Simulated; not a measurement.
# Pt2Si2Lu, a composed functional: a self-consistent calculation at fixed positions

Program: an electronic-structure code (development build), plane waves with its own PAW datasets. The cell is a known structure type with other elements put in, then strained and with its atoms displaced. It was generated, and needn't be a real material.

## Input

Lengths are in Å, energies in eV and positions fractional. Keys for the starting density, mixing and convergence are left out.

```yaml
crystal:
  lattice:
    - [0.080345, 4.119073, -0.186913]
    - [4.04934, 0.080345, -0.055741]
    - [2.131544, 2.323377, -5.307479]
  atoms:
    - { symbol: Pt, position: [0.757641, 0.262463, 0.514226] }
    - { symbol: Pt, position: [0.206963, 0.763494, 0.521078] }
    - { symbol: Si, position: [0.383427, 0.399359, 0.270792] }
    - { symbol: Si, position: [0.652178, 0.657259, 0.731726] }
    - { symbol: Lu, position: [0.975757, 0.99439, 0.035788] }
kpoints:
  mp_grid: { grid: [3, 3, 2], shift: [0, 0, 0] }
magnetization:
  spin_polarized: false
scf:
  occupations: { method: fermi_dirac }
hamiltonian:
  pseudopotentials: { kind: paw }
  xc: { preset: r2scan0, exx: 0.263 }
basis:
  ecutwfc: 500
```

## Result

The hybrid ran on the mesh above. Its free energy and density were then corrected to a 5×5×4 mesh, by adding the change that an r2SCAN run showed between the two meshes.

- Free energy: -41086.6671 eV per cell, -8217.3334 eV per atom (its zero depends on the PAW datasets)
- Valence electrons: 69
- k-points at the start of the run: 10
- Spin: not polarised

Electrons near each atom are the smooth valence density's integral over a sphere (radii in Å: Pt 1.40, Si 1.40, Lu 1.40). The spheres may overlap, only waves up to 11 Å⁻¹ are summed, and the values aren't ionic charges.

| Atom | Electrons |
|---|---|
| Pt 1 | 17.50 |
| Pt 2 | 17.57 |
| Si 3 | 3.84 |
| Si 4 | 4.39 |
| Lu 5 | 22.68 |

Long-wave Fourier components of the smooth valence density, as its integral over the cell times exp(-iG·r), in electrons:

| h k l | d, Å | Re | Im |
|---|---|---|---|
| 0 0 1 | 5.170 | -9.61 | -1.45 |
| 1 0 1 | 3.935 | 13.3 | -1.10 |
| 0 1 1 | 3.799 | 16.0 | -3.07 |
| 0 1 0 | 3.737 | 16.8 | 1.11 |
| 1 0 0 | 3.706 | 20.7 | 3.63 |
| 1 1 1 | 2.937 | -2.41 | 0.45 |
| 1 -1 0 | 2.829 | -1.92 | -1.91 |
| 1 0 2 | 2.761 | 19.2 | -5.22 |
| 0 1 2 | 2.655 | 16.5 | -6.86 |
| 1 1 2 | 2.647 | 33.8 | -7.64 |
| 0 1 -1 | 2.593 | 16.4 | 3.85 |
| 0 0 2 | 2.585 | 30.8 | -10.9 |
| 1 0 -1 | 2.533 | 11.9 | 4.79 |
| 1 -1 1 | 2.528 | 33.0 | -0.16 |

This state isn't known to be the ground state.
